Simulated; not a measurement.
# Rb2NaGaBr6, PBE: a self-consistent calculation at fixed positions

Program: an electronic-structure code (development build), plane waves with its own PAW datasets. The cell is a known structure type with other elements put in, at an estimated volume. It was generated, and needn't be a real material.

## Input

Lengths are in Å, energies in eV and positions fractional. Keys for the starting density, mixing and convergence are left out.

```yaml
crystal:
  lattice:
    - [0.0, 5.049446, 5.049446]
    - [5.049446, 0.0, 5.049446]
    - [5.049446, 5.049446, 0.0]
  atoms:
    - { symbol: Rb, position: [0.25, 0.25, 0.25] }
    - { symbol: Rb, position: [0.75, 0.75, 0.75] }
    - { symbol: Na, position: [0.5, 0.5, 0.5] }
    - { symbol: Ga, position: [0.0, 0.0, 0.0] }
    - { symbol: Br, position: [0.77, 0.23, 0.23] }
    - { symbol: Br, position: [0.23, 0.77, 0.23] }
    - { symbol: Br, position: [0.23, 0.77, 0.77] }
    - { symbol: Br, position: [0.77, 0.23, 0.77] }
    - { symbol: Br, position: [0.23, 0.23, 0.77] }
    - { symbol: Br, position: [0.77, 0.77, 0.23] }
kpoints:
  mp_grid: { grid: [3, 3, 3], shift: [0.0, 0.0, 0.0] }
magnetization:
  spin_polarized: false
scf:
  occupations: { method: fermi_dirac }
  lower_state_search: "off"
hamiltonian:
  pseudopotentials: { kind: paw }
  xc: pbe
basis:
  ecutwfc: 420
```

## Result

- Free energy: -28513.9917 eV per cell, -2851.3992 eV per atom (its zero depends on the PAW datasets)
- Energy extrapolated to zero smearing: -28513.9917 eV per cell
- Valence electrons: 82
- k-points at the start of the run: 4
- Spin: not polarised

Electrons near each atom are the smooth valence density's integral over a sphere (radii in Å: Rb 1.40, Na 1.40, Ga 1.40, Br 1.40). The spheres may overlap, only waves up to 11 Å⁻¹ are summed, and the values aren't ionic charges.

| Atom | Electrons |
|---|---|
| Rb 1 | 7.46 |
| Rb 2 | 7.46 |
| Na 3 | 8.44 |
| Ga 4 | 12.80 |
| Br 5 | 6.24 |
| Br 6 | 6.24 |
| Br 7 | 6.24 |
| Br 8 | 6.24 |
| Br 9 | 6.24 |
| Br 10 | 6.24 |

Long-wave Fourier components of the smooth valence density, as its integral over the cell times exp(-iG·r), in electrons:

| h k l | d, Å | Re | Im |
|---|---|---|---|
| 0 0 1 | 5.831 | 7.62 | 0.00 |
| 0 1 0 | 5.831 | 7.62 | 0.00 |
| 1 0 0 | 5.831 | 7.62 | 0.00 |
| 1 1 1 | 5.831 | 7.62 | 0.00 |
| 0 1 1 | 5.049 | 16.4 | 0.00 |
| 1 0 1 | 5.049 | 16.4 | 0.00 |
| 1 1 0 | 5.049 | 16.4 | 0.00 |
| 0 1 -1 | 3.571 | 19.7 | 0.00 |
| 1 0 -1 | 3.571 | 19.7 | 0.00 |
| 1 1 2 | 3.571 | 19.7 | 0.00 |
| 1 2 1 | 3.571 | 19.7 | 0.00 |
| 1 -1 0 | 3.571 | 19.7 | 0.00 |
| 2 1 1 | 3.571 | 19.7 | 0.00 |
| 0 1 2 | 3.045 | 1.71 | 0.00 |

This state isn't known to be the ground state.
